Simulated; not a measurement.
# Zr, BLYP: a self-consistent calculation at fixed positions

Program: an electronic-structure code (development build), plane waves with its own PAW datasets. The cell is a known structure type with other elements put in, then strained and with its atoms displaced. It was generated, and needn't be a real material.

## Input

Lengths are in Å, energies in eV and positions fractional. Keys for the starting density, mixing and convergence are left out.

```yaml
crystal:
  lattice:
    - [0.002695, 2.047242, 2.046657]
    - [2.050304, 0.002124, 2.047227]
    - [2.055625, 2.053133, -0.003196]
  atoms:
    - { symbol: Zr, position: [0.989865, 0.966886, 0.045035] }
kpoints:
  mp_grid: { grid: [7, 7, 7], shift: [0.5, 0.0, 0.5] }
magnetization:
  spin_polarized: false
scf:
  occupations: { method: fermi_dirac, width: 0.0777 }
  lower_state_search: "off"
hamiltonian:
  pseudopotentials: { kind: paw }
  xc: blyp
basis:
  ecutwfc: 420
```

## Result

- Free energy: -4195.6569 eV per cell, -4195.6569 eV per atom (its zero depends on the PAW datasets)
- Energy extrapolated to zero smearing: -4195.6492 eV per cell
- Valence electrons: 12
- k-points at the start of the run: 172
- Spin: not polarised

Electrons near each atom are the smooth valence density's integral over a sphere (radii in Å: Zr 1.40). The spheres may overlap, only waves up to 11 Å⁻¹ are summed, and the values aren't ionic charges.

| Atom | Electrons |
|---|---|
| Zr 1 | 10.68 |

Long-wave Fourier components of the smooth valence density, as its integral over the cell times exp(-iG·r), in electrons:

| h k l | d, Å | Re | Im |
|---|---|---|---|
| 0 0 1 | 2.372 | 4.15 | -1.21 |
| 1 1 1 | 2.368 | 4.31 | -0.05 |
| 0 1 0 | 2.364 | 4.20 | 0.89 |
| 1 0 0 | 2.363 | 4.28 | 0.27 |
| 0 1 1 | 2.052 | 3.34 | -0.25 |
| 1 0 1 | 2.049 | 3.25 | -0.72 |
| 1 1 0 | 2.049 | 3.21 | 0.90 |
| 1 1 2 | 1.453 | 1.21 | -0.37 |
| 1 0 -1 | 1.450 | 1.17 | 0.42 |
| 0 1 -1 | 1.450 | 1.11 | 0.59 |
| 1 2 1 | 1.449 | 1.21 | 0.24 |
| 2 1 1 | 1.447 | 1.24 | 0.07 |
| 1 -1 0 | 1.447 | 1.23 | -0.18 |
| 0 1 2 | 1.239 | 0.42 | -0.16 |

This state isn't known to be the ground state.
